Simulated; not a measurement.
# AuSn2, PBE0: a self-consistent calculation at fixed positions

Program: an electronic-structure code (development build), plane waves with its own PAW datasets. The cell is a known structure type with other elements put in, then strained and with its atoms displaced. It was generated, and needn't be a real material.

## Input

Lengths are in Å, energies in eV and positions fractional. Keys for the starting density, mixing and convergence are left out.

```yaml
crystal:
  lattice:
    - [0.068195, 3.351525, 3.263833]
    - [3.313322, 0.058057, 3.273971]
    - [3.379535, 3.427876, -0.008156]
  atoms:
    - { symbol: Au, position: [0.089647, 0.876922, 0.051394] }
    - { symbol: Sn, position: [0.364432, 0.226035, 0.195865] }
    - { symbol: Sn, position: [0.763077, 0.625868, 0.826156] }
kpoints:
  mp_grid: { grid: [3, 3, 3], shift: [0, 0, 0] }
magnetization:
  spin_polarized: false
scf:
  occupations: { method: fermi_dirac }
hamiltonian:
  pseudopotentials: { kind: paw }
  xc: pbe0
basis:
  ecutwfc: 420
```

## Result

The hybrid ran on the mesh above. Its free energy and density were then corrected to a 5×5×5 mesh, by adding the change that a PBE run showed between the two meshes.

- Free energy: -25203.3110 eV per cell, -8401.1037 eV per atom (its zero depends on the PAW datasets)
- Valence electrons: 47
- k-points at the start of the run: 14
- Spin: not polarised

Electrons near each atom are the smooth valence density's integral over a sphere (radii in Å: Au 1.40, Sn 1.40). The spheres may overlap, only waves up to 11 Å⁻¹ are summed, and the values aren't ionic charges.

| Atom | Electrons |
|---|---|
| Au 1 | 18.10 |
| Sn 2 | 12.40 |
| Sn 3 | 12.35 |

Long-wave Fourier components of the smooth valence density, as its integral over the cell times exp(-iG·r), in electrons:

| h k l | d, Å | Re | Im |
|---|---|---|---|
| 0 0 1 | 3.884 | 21.1 | -5.01 |
| 1 1 1 | 3.871 | 18.3 | -1.60 |
| 0 1 0 | 3.784 | 4.63 | 7.05 |
| 1 0 0 | 3.768 | 6.20 | -5.09 |
| 1 0 1 | 3.359 | -7.70 | -1.90 |
| 0 1 1 | 3.310 | -4.76 | -1.23 |
| 1 1 0 | 3.273 | -1.74 | 1.71 |
| 1 1 2 | 2.407 | 21.3 | -4.86 |
| 0 1 -1 | 2.350 | 12.2 | 12.8 |
| 2 1 1 | 2.338 | 16.8 | -9.84 |
| 1 2 1 | 2.328 | 16.6 | 10.2 |
| 1 0 -1 | 2.326 | 17.4 | -5.18 |
| 1 -1 0 | 2.312 | 10.0 | -18.0 |
| 1 0 2 | 2.043 | -1.97 | -4.11 |

This state isn't known to be the ground state.
